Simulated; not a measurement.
# K2NiO2, PBE +U: a self-consistent calculation at fixed positions

Program: an electronic-structure code (development build), plane waves with its own PAW datasets. The cell is strained, with displaced atoms. It was generated, and needn't be a real material.

## Input

Lengths are in Å, energies in eV and positions fractional. Keys for the starting density, mixing and convergence are left out.

```yaml
crystal:
  lattice:
    - [-0.034211, 3.965382, -0.018969]
    - [4.00291, -0.034211, 0.014019]
    - [1.961583, 1.996389, -6.511594]
  atoms:
    - { symbol: K, position: [0.666528, 0.662423, 0.687166] }
    - { symbol: K, position: [0.347577, 0.344654, 0.318166] }
    - { symbol: Ni, position: [0.982842, 0.007248, 0.008113] }
    - { symbol: O, position: [0.861149, 0.862958, 0.260279] }
    - { symbol: O, position: [0.130148, 0.121451, 0.738571] }
kpoints:
  mp_grid: { grid: [5, 5, 3], shift: [0.0, 0.0, 0.5] }
magnetization:
  spin_polarized: true
scf:
  occupations: { method: fermi_dirac }
hamiltonian:
  pseudopotentials: { kind: paw }
  xc: pbe
  hubbard:
    projectors: all-electron-ortho-atomic
    sites: [{ species: Ni, l: d, u_eff: 1.57 }]
basis:
  ecutwfc: 420
```

## Result

- Free energy: -10050.3197 eV per cell, -2010.0639 eV per atom (its zero depends on the PAW datasets)
- Energy extrapolated to zero smearing: -10050.3193 eV per cell
- Valence electrons: 48
- k-points at the start of the run: 38
- Spin: collinear
- Total spin moment of the cell: about 2.0 μB

Electrons near each atom are the smooth valence density's integral over a sphere (radii in Å: K 1.40, Ni 1.38, O 0.95). The spheres may overlap, only waves up to 11 Å⁻¹ are summed, and the values aren't ionic charges. The spin moments are the program's own, from other spheres that don't overlap.

| Atom | Electrons | Spin moment, μB |
|---|---|---|
| K 1 | 7.86 | 0.00 |
| K 2 | 7.86 | 0.00 |
| Ni 3 | 18.59 | 1.21 |
| O 4 | 5.68 | 0.28 |
| O 5 | 5.59 | 0.28 |

Eigenvalues of the Hubbard occupation matrices (spin up; spin down):

- Ni 3 3d: 0.85 1.00 1.00 1.00 1.00; 0.38 0.39 0.81 0.99 0.99

Long-wave Fourier components of the smooth valence density, as its integral over the cell times exp(-iG·r), in electrons:

| h k l | d, Å | Re | Im |
|---|---|---|---|
| 0 0 1 | 6.509 | 9.83 | -0.72 |
| 0 1 0 | 3.833 | 15.3 | -0.20 |
| 0 1 1 | 3.818 | 15.0 | -0.80 |
| 1 0 1 | 3.803 | 15.3 | 1.49 |
| 1 0 0 | 3.783 | 15.0 | 2.06 |
| 0 0 2 | 3.254 | -2.95 | -1.27 |
| 0 1 -1 | 2.952 | 16.3 | -0.30 |
| 1 0 2 | 2.941 | 16.3 | -0.91 |
| 0 1 2 | 2.932 | 16.0 | -2.90 |
| 1 0 -1 | 2.913 | 15.8 | 1.67 |
| 1 -1 0 | 2.841 | 31.2 | 1.59 |
| 1 1 1 | 2.793 | 30.9 | 0.05 |
| 1 -1 1 | 2.615 | 8.56 | 1.41 |
| 1 -1 -1 | 2.593 | 7.74 | 2.58 |

This state isn't known to be the ground state.
